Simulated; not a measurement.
# Bi2O9SrTa2, a composed functional: a self-consistent calculation at fixed positions

Program: an electronic-structure code (development build), plane waves with its own PAW datasets. The cell is strained, with displaced atoms. It was generated, and needn't be a real material. It carries a charge of -1 e.

## Input

Lengths are in Å, energies in eV and positions fractional. Keys for the starting density, mixing and convergence are left out.

```yaml
crystal:
  lattice:
    - [-2.03408091, 2.06344734, 12.95363443]
    - [2.02869183, -1.96576407, 12.93753527]
    - [2.04041375, 1.97209692, -12.93837701]
  atoms:
    - { symbol: Bi, position: [0.19998918, 0.19416628, 0.99349033] }
    - { symbol: Bi, position: [0.78714784, 0.80743943, 0.99423073] }
    - { symbol: O, position: [0.50169601, 0.49978058, 0.00304206] }
    - { symbol: O, position: [0.3472575, 0.34641877, 0.99803596] }
    - { symbol: O, position: [0.66354097, 0.64701998, 0.00624891] }
    - { symbol: Sr, position: [0.99512431, 0.99332467, 0.98731485] }
    - { symbol: O, position: [0.75305588, 0.25130074, 0.50318797] }
    - { symbol: O, position: [0.24869448, 0.75815202, 0.50655891] }
    - { symbol: O, position: [0.58173012, 0.07328662, 0.50216106] }
    - { symbol: O, position: [0.07487422, 0.57849567, 0.49984258] }
    - { symbol: O, position: [0.42112945, 0.93398093, 0.50693682] }
    - { symbol: O, position: [0.92153814, 0.41062436, 0.48295232] }
    - { symbol: Ta, position: [0.41630854, 0.4134196, 0.00300059] }
    - { symbol: Ta, position: [0.58399789, 0.5922792, 0.0038301] }
kpoints:
  mp_grid: { grid: [5, 5, 6], shift: [0.0, 0.0, 0.0] }
magnetization:
  spin_polarized: false
scf:
  occupations: { method: tetrahedron }
  lower_state_search: "off"
hamiltonian:
  pseudopotentials: { kind: paw }
  xc:
    exchange: { pbe: { weight: 1.0, kappa: 0.578, mu: 0.2682 } }
    correlation: pbesol
total_charge: -1
basis:
  ecutwfc: 420
```

## Result

- Free energy: -53669.9452 eV per cell, -3833.5675 eV per atom (its zero depends on the PAW datasets)
- Valence electrons: 121
- k-points at the start of the run: 76
- Spin: not polarised

Electrons near each atom are the smooth valence density's integral over a sphere (radii in Å: Bi 1.40, O 0.95, Sr 1.40, Ta 1.40). The spheres may overlap, only waves up to 11 Å⁻¹ are summed, and the values aren't ionic charges.

| Atom | Electrons |
|---|---|
| Bi 1 | 12.59 |
| Bi 2 | 12.59 |
| O 3 | 5.69 |
| O 4 | 5.86 |
| O 5 | 5.84 |
| Sr 6 | 8.02 |
| O 7 | 5.58 |
| O 8 | 5.58 |
| O 9 | 5.75 |
| O 10 | 5.76 |
| O 11 | 5.75 |
| O 12 | 5.76 |
| Ta 13 | 12.20 |
| Ta 14 | 12.16 |

Long-wave Fourier components of the smooth valence density, as the integral over the cell of the density times exp(-iG·r), in electrons:

| h k l | d, Å | Re | Im |
|---|---|---|---|
| 1 1 -1 | 12.945 | 1.64 | 0.07 |
| 2 2 -2 | 6.473 | 4.33 | -0.12 |
| 3 3 -3 | 4.315 | -21.2 | 0.34 |
| 1 0 -1 | 4.020 | -14.8 | 0.07 |
| 0 1 0 | 4.019 | -11.8 | -0.19 |
| 1 0 0 | 3.992 | -13.6 | 0.86 |
| 0 1 -1 | 3.983 | -12.9 | -1.14 |
| 2 1 -2 | 3.681 | -4.42 | -0.47 |
| 1 2 -1 | 3.680 | -3.42 | 0.40 |
| 2 1 -1 | 3.666 | -3.57 | -0.71 |
| 1 2 -2 | 3.645 | -4.31 | 0.60 |
| 4 4 -4 | 3.236 | -12.0 | 0.34 |
| 3 2 -3 | 3.200 | 27.6 | -0.69 |
| 2 3 -2 | 3.199 | 29.6 | -0.01 |

This state isn't known to be the ground state.
